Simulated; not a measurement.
# Pb2Br2F2, a composed functional: a self-consistent calculation at fixed positions

Program: an electronic-structure code (development build), plane waves with its own PAW datasets. The cell matches entry 1010469 of the Crystallography Open Database, at 1.015 times its volume per atom.

## Input

Lengths are in Å, energies in eV and positions fractional. Keys for the starting density, mixing and convergence are left out.

```yaml
crystal:
  lattice:
    - [4.200898, 0.0, 0.0]
    - [0.0, 4.200898, 0.0]
    - [0.0, 0.0, 7.627946]
  atoms:
    - { symbol: Pb, position: [0.0, 0.5, 0.195] }
    - { symbol: Pb, position: [0.5, 0.0, 0.805] }
    - { symbol: Br, position: [0.0, 0.5, 0.65] }
    - { symbol: Br, position: [0.5, 0.0, 0.35] }
    - { symbol: F, position: [0.5, 0.5, 0.0] }
    - { symbol: F, position: [0.0, 0.0, 0.0] }
kpoints:
  mp_grid: { grid: [3, 3, 1], shift: [0, 0, 0] }
magnetization:
  spin_polarized: false
scf:
  occupations: { method: fermi_dirac }
hamiltonian:
  pseudopotentials: { kind: paw }
  xc:
    exchange: pbe
    correlation: pbe
    exx: { coeff: 0.337, omega: 0.318 }
basis:
  ecutwfc: 420
```

## Result

The hybrid ran on the mesh above. Its free energy and density were then corrected to a 4×4×3 mesh, by adding the change that a PBE run showed between the two meshes.

- Free energy: -31014.3156 eV per cell, -5169.0526 eV per atom (its zero depends on the PAW datasets)
- Valence electrons: 56
- k-points at the start of the run: 3
- Spin: not polarised

Electrons near each atom are the smooth valence density's integral over a sphere (radii in Å: Pb 1.40, Br 1.40, F 0.96). The spheres may overlap, only waves up to 11 Å⁻¹ are summed, and the values aren't ionic charges.

| Atom | Electrons |
|---|---|
| Pb 1 | 11.68 |
| Pb 2 | 11.68 |
| Br 3 | 6.10 |
| Br 4 | 6.10 |
| F 5 | 6.72 |
| F 6 | 6.72 |

Long-wave Fourier components of the smooth valence density, as its integral over the cell times exp(-iG·r), in electrons:

| h k l | d, Å | Re | Im |
|---|---|---|---|
| 0 0 1 | 7.628 | 14.7 | 0.00 |
| 0 0 2 | 3.814 | -4.35 | 0.00 |
| 0 1 1 | 3.680 | 0.00 | 10.2 |
| 0 1 -1 | 3.680 | 0.00 | -10.2 |
| 1 0 1 | 3.680 | 0.00 | -10.2 |
| 1 0 -1 | 3.680 | 0.00 | 10.2 |
| 1 1 0 | 2.970 | -9.34 | 0.00 |
| 1 -1 0 | 2.970 | -9.34 | 0.00 |
| 0 1 2 | 2.824 | 0.00 | 13.7 |
| 0 1 -2 | 2.824 | 0.00 | -13.7 |
| 1 0 2 | 2.824 | 0.00 | -13.7 |
| 1 0 -2 | 2.824 | 0.00 | 13.7 |
| 1 1 1 | 2.768 | 8.82 | 0.00 |
| 1 1 -1 | 2.768 | 8.82 | 0.00 |

This state isn't known to be the ground state.
